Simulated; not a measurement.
# HgCl, r2SCAN: a self-consistent calculation at fixed positions

Program: an electronic-structure code (development build), plane waves with its own PAW datasets. The cell is a known structure type with other elements put in, at an estimated volume. It was generated, and needn't be a real material.

## Input

Lengths are in Å, energies in eV and positions fractional. Keys for the starting density, mixing and convergence are left out.

```yaml
crystal:
  lattice:
    - [3.793982, 0.0, 0.0]
    - [0.0, 3.793982, 0.0]
    - [0.0, 0.0, 3.793982]
  atoms:
    - { symbol: Hg, position: [0.5, 0.5, 0.5] }
    - { symbol: Cl, position: [0.0, 0.0, 0.0] }
kpoints:
  mp_grid: { grid: [5, 5, 5], shift: [0.0, 0.0, 0.0] }
magnetization:
  spin_polarized: false
scf:
  occupations: { method: fermi_dirac }
  lower_state_search: "off"
hamiltonian:
  pseudopotentials: { kind: paw }
  xc: r2scan
basis:
  ecutwfc: 500
```

## Result

- Free energy: -14911.6966 eV per cell, -7455.8483 eV per atom (its zero depends on the PAW datasets)
- Energy extrapolated to zero smearing: -14911.6719 eV per cell
- Valence electrons: 27
- k-points at the start of the run: 10
- Spin: not polarised

Electrons near each atom are the smooth valence density's integral over a sphere (radii in Å: Hg 1.40, Cl 1.28). The spheres may overlap, only waves up to 11 Å⁻¹ are summed, and the values aren't ionic charges.

| Atom | Electrons |
|---|---|
| Hg 1 | 18.32 |
| Cl 2 | 6.06 |

Long-wave Fourier components of the smooth valence density, as the integral over the cell of the density times exp(-iG·r), in electrons:

| h k l | d, Å | Re | Im |
|---|---|---|---|
| 0 0 1 | 3.794 | -10.1 | 0.00 |
| 0 1 0 | 3.794 | -10.1 | 0.00 |
| 1 0 0 | 3.794 | -10.1 | 0.00 |
| 0 1 1 | 2.683 | 14.2 | 0.00 |
| 0 1 -1 | 2.683 | 14.2 | 0.00 |
| 1 0 1 | 2.683 | 14.2 | 0.00 |
| 1 0 -1 | 2.683 | 14.2 | 0.00 |
| 1 1 0 | 2.683 | 14.2 | 0.00 |
| 1 -1 0 | 2.683 | 14.2 | 0.00 |
| 1 1 1 | 2.191 | -7.20 | 0.00 |
| 1 1 -1 | 2.191 | -7.20 | 0.00 |
| 1 -1 1 | 2.191 | -7.20 | 0.00 |
| 1 -1 -1 | 2.191 | -7.20 | 0.00 |
| 0 0 2 | 1.897 | 8.29 | 0.00 |

This state isn't known to be the ground state.
